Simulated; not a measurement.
# Si3BHo2, PBE: a self-consistent calculation at fixed positions

Program: an electronic-structure code (development build), plane waves with its own PAW datasets. The cell is a crystal's, with a point defect. It was generated, and needn't be a real material.

## Input

Lengths are in Å, energies in eV and positions fractional. Keys for the starting density, mixing and convergence are left out.

```yaml
crystal:
  lattice:
    - [5.690025, 3.196667, 0.078845]
    - [-1.920797, 3.238447, 0.05774]
    - [0.011357, 0.078313, 3.946948]
  atoms:
    - { symbol: Si, position: [0.173173, 0.554688, 0.490431] }
    - { symbol: Si, position: [0.685683, 0.011955, 0.509485] }
    - { symbol: B, position: [0.333697, 0.996887, 0.509525] }
    - { symbol: Si, position: [0.820514, 0.513496, 0.491454] }
    - { symbol: Ho, position: [0.011363, 0.016681, 0.001649] }
    - { symbol: Ho, position: [0.48574, 0.478365, 0.015524] }
kpoints:
  mp_grid: { grid: [3, 5, 5], shift: [0.0, 0.0, 0.0] }
magnetization:
  spin_polarized: false
scf:
  occupations: { method: fermi_dirac }
  lower_state_search: "off"
hamiltonian:
  pseudopotentials: { kind: paw }
  xc: pbe
basis:
  ecutwfc: 420
```

## Result

- Free energy: -24699.3986 eV per cell, -4116.5664 eV per atom (its zero depends on the PAW datasets)
- Energy extrapolated to zero smearing: -24698.7864 eV per cell
- Valence electrons: 57
- k-points at the start of the run: 38
- Spin: not polarised

Electrons near each atom are the smooth valence density's integral over a sphere (radii in Å: Si 1.40, B 1.15, Ho 1.40). The spheres may overlap, only waves up to 11 Å⁻¹ are summed, and the values aren't ionic charges.

| Atom | Electrons |
|---|---|
| Si 1 | 3.81 |
| Si 2 | 4.02 |
| B 3 | 2.74 |
| Si 4 | 4.14 |
| Ho 5 | 19.15 |
| Ho 6 | 19.09 |

Long-wave Fourier components of the smooth valence density, as its integral over the cell times exp(-iG·r), in electrons:

| h k l | d, Å | Re | Im |
|---|---|---|---|
| 1 0 0 | 6.523 | 0.30 | -2.35 |
| 0 0 1 | 3.945 | 24.1 | -1.72 |
| 0 1 0 | 3.763 | 0.23 | -3.05 |
| 1 0 1 | 3.413 | 0.03 | -1.26 |
| 1 0 -1 | 3.339 | 0.33 | -3.43 |
| 1 -1 0 | 3.294 | 25.8 | -0.70 |
| 2 0 0 | 3.262 | 24.8 | 0.86 |
| 1 1 0 | 3.226 | 25.9 | 0.77 |
| 0 1 1 | 2.767 | -0.46 | -2.06 |
| 0 1 -1 | 2.681 | -0.17 | -4.57 |
| 1 -1 -1 | 2.547 | 25.3 | 1.67 |
| 1 1 1 | 2.547 | 24.7 | -0.45 |
| 2 0 1 | 2.545 | 25.4 | -1.31 |
| 1 -1 1 | 2.510 | 24.9 | -0.91 |

This state isn't known to be the ground state.
